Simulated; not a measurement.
# H4ClBi2Dy, PBE +U: a self-consistent calculation at fixed positions

Program: an electronic-structure code (development build), plane waves with its own PAW datasets. The cell is a known structure type with other elements put in, at an estimated volume. It was generated, and needn't be a real material.

## Input

Lengths are in Å, energies in eV and positions fractional. Keys for the starting density, mixing and convergence are left out.

```yaml
crystal:
  lattice:
    - [3.789138, 0.0, 0.0]
    - [0.0, 3.789138, 0.0]
    - [0.0, 0.0, 8.740159]
  atoms:
    - { symbol: H, position: [0.5, 0.0, 0.842] }
    - { symbol: H, position: [0.0, 0.5, 0.842] }
    - { symbol: H, position: [0.5, 0.0, 0.158] }
    - { symbol: H, position: [0.0, 0.5, 0.158] }
    - { symbol: Cl, position: [0.0, 0.0, 0.5] }
    - { symbol: Bi, position: [0.5, 0.5, 0.7187] }
    - { symbol: Bi, position: [0.5, 0.5, 0.2813] }
    - { symbol: Dy, position: [0.0, 0.0, 0.0], spin: 5.0 }
kpoints:
  mp_grid: { grid: [5, 5, 2], shift: [0.0, 0.0, 0.5] }
magnetization:
  spin_polarized: true
scf:
  occupations: { method: fermi_dirac }
hamiltonian:
  pseudopotentials: { kind: paw }
  xc: pbe
  hubbard:
    sites: [{ species: Dy, l: f, u_eff: 3.34 }]
    projectors: all-electron-ortho-atomic
basis:
  ecutwfc: 420
```

## Result

- Free energy: -36541.4090 eV per cell, -4567.6761 eV per atom (its zero depends on the PAW datasets)
- Energy extrapolated to zero smearing: -36541.3587 eV per cell
- Valence electrons: 61
- k-points at the start of the run: 25 (the crystal's symmetry wasn't imposed)
- Spin: collinear
- Total spin moment of the cell: about 4.5 μB

Electrons near each atom are the smooth valence density's integral over a sphere (radii in Å: H 0.66, Cl 1.28, Bi 1.40, Dy 1.40). The spheres may overlap, only waves up to 11 Å⁻¹ are summed, and the values aren't ionic charges. The spin moments are the program's own, from other spheres that don't overlap.

| Atom | Electrons | Spin moment, μB |
|---|---|---|
| H 1 | 0.65 | 0.00 |
| H 2 | 0.65 | 0.00 |
| H 3 | 0.65 | 0.00 |
| H 4 | 0.65 | 0.00 |
| Cl 5 | 6.18 | 0.01 |
| Bi 6 | 12.75 | 0.00 |
| Bi 7 | 12.75 | 0.00 |
| Dy 8 | 17.87 | 4.39 |

Eigenvalues of the Hubbard occupation matrices (spin up; spin down):

- Dy 8 4f: 1.00 1.00 1.00 1.00 1.00 1.00 1.00; 0.00 0.00 0.00 0.01 0.59 0.98 0.99

Long-wave Fourier components of the smooth valence density, as its integral over the cell times exp(-iG·r), in electrons:

| h k l | d, Å | Re | Im |
|---|---|---|---|
| 0 0 1 | 8.740 | 8.90 | 0.00 |
| 0 0 2 | 4.370 | -0.27 | 0.00 |
| 0 1 0 | 3.789 | -0.35 | 0.00 |
| 1 0 0 | 3.789 | -0.35 | 0.00 |
| 0 1 1 | 3.477 | 13.1 | 0.00 |
| 0 1 -1 | 3.477 | 13.1 | 0.00 |
| 1 0 1 | 3.477 | 13.1 | 0.00 |
| 1 0 -1 | 3.477 | 13.1 | 0.00 |
| 0 0 3 | 2.913 | 14.8 | 0.00 |
| 0 1 2 | 2.863 | 29.3 | 0.00 |
| 0 1 -2 | 2.863 | 29.3 | 0.00 |
| 1 0 2 | 2.863 | 29.3 | 0.00 |
| 1 0 -2 | 2.863 | 29.3 | 0.00 |
| 1 1 0 | 2.679 | 25.8 | 0.00 |

This state isn't known to be the ground state. An open f shell has many self-consistent states, and a run often ends in a higher one.
